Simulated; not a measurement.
# O8Li2Fe2As2, LDA: a self-consistent calculation at fixed positions

Program: an electronic-structure code (development build), plane waves with its own PAW datasets. The cell is a known structure type with other elements put in, at an estimated volume. It was generated, and needn't be a real material.

## Input

Lengths are in Å, energies in eV and positions fractional. Keys for the starting density, mixing and convergence are left out.

```yaml
crystal:
  lattice:
    - [2.842333, 4.24909, 0.0]
    - [2.842333, -4.24909, 0.0]
    - [0.0, 0.0, -6.338563]
  atoms:
    - { symbol: O, position: [0.695, 0.761, 0.75] }
    - { symbol: O, position: [0.305, 0.239, 0.25] }
    - { symbol: O, position: [0.761, 0.695, 0.25] }
    - { symbol: O, position: [0.239, 0.305, 0.75] }
    - { symbol: Li, position: [0.676, 0.324, 0.75] }
    - { symbol: Li, position: [0.324, 0.676, 0.25] }
    - { symbol: Fe, position: [0.0, 0.0, 0.0] }
    - { symbol: Fe, position: [0.0, 0.0, 0.5] }
    - { symbol: As, position: [0.3504, 0.6496, 0.75] }
    - { symbol: As, position: [0.6496, 0.3504, 0.25] }
    - { symbol: O, position: [0.247, 0.753, 0.957] }
    - { symbol: O, position: [0.753, 0.247, 0.457] }
    - { symbol: O, position: [0.753, 0.247, 0.043] }
    - { symbol: O, position: [0.247, 0.753, 0.543] }
kpoints:
  mp_grid: { grid: [4, 4, 3], shift: [0.5, 0.5, 0.5] }
magnetization:
  spin_polarized: false
scf:
  occupations: { method: gaussian, width: 0.0434 }
  lower_state_search: "off"
hamiltonian:
  pseudopotentials: { kind: paw }
  xc: lda
basis:
  ecutwfc: 420
```

## Result

- Free energy: -23226.3816 eV per cell, -1659.0273 eV per atom (its zero depends on the PAW datasets)
- Energy extrapolated to zero smearing: -23226.3708 eV per cell
- Valence electrons: 116
- k-points at the start of the run: 12
- Spin: not polarised

Electrons near each atom are the smooth valence density's integral over a sphere (radii in Å: O 0.95, Li 1.40, Fe 1.40, As 1.40). The spheres may overlap, only waves up to 11 Å⁻¹ are summed, and the values aren't ionic charges.

| Atom | Electrons |
|---|---|
| O 1 | 5.80 |
| O 2 | 5.80 |
| O 3 | 5.80 |
| O 4 | 5.80 |
| Li 5 | 3.18 |
| Li 6 | 3.18 |
| Fe 7 | 15.32 |
| Fe 8 | 15.32 |
| As 9 | 18.23 |
| As 10 | 18.23 |
| O 11 | 5.89 |
| O 12 | 5.89 |
| O 13 | 5.89 |
| O 14 | 5.89 |

Long-wave Fourier components of the smooth valence density, as its integral over the cell times exp(-iG·r), in electrons:

| h k l | d, Å | Re | Im |
|---|---|---|---|
| 0 1 0 | 4.725 | 8.38 | 0.00 |
| 1 0 0 | 4.725 | 8.38 | 0.00 |
| 1 -1 0 | 4.249 | 14.7 | 0.00 |
| 0 1 1 | 3.788 | -20.2 | 0.00 |
| 0 1 -1 | 3.788 | 20.2 | 0.00 |
| 1 0 1 | 3.788 | 20.2 | 0.00 |
| 1 0 -1 | 3.788 | -20.2 | 0.00 |
| 1 -1 1 | 3.529 | -24.8 | 0.00 |
| 1 -1 -1 | 3.529 | 24.8 | 0.00 |
| 0 0 2 | 3.169 | -3.00 | 0.00 |
| 1 1 0 | 2.842 | 45.2 | 0.00 |
| 0 1 2 | 2.632 | 35.7 | 0.00 |
| 0 1 -2 | 2.632 | 35.7 | 0.00 |
| 1 0 2 | 2.632 | 35.7 | 0.00 |

This state isn't known to be the ground state.
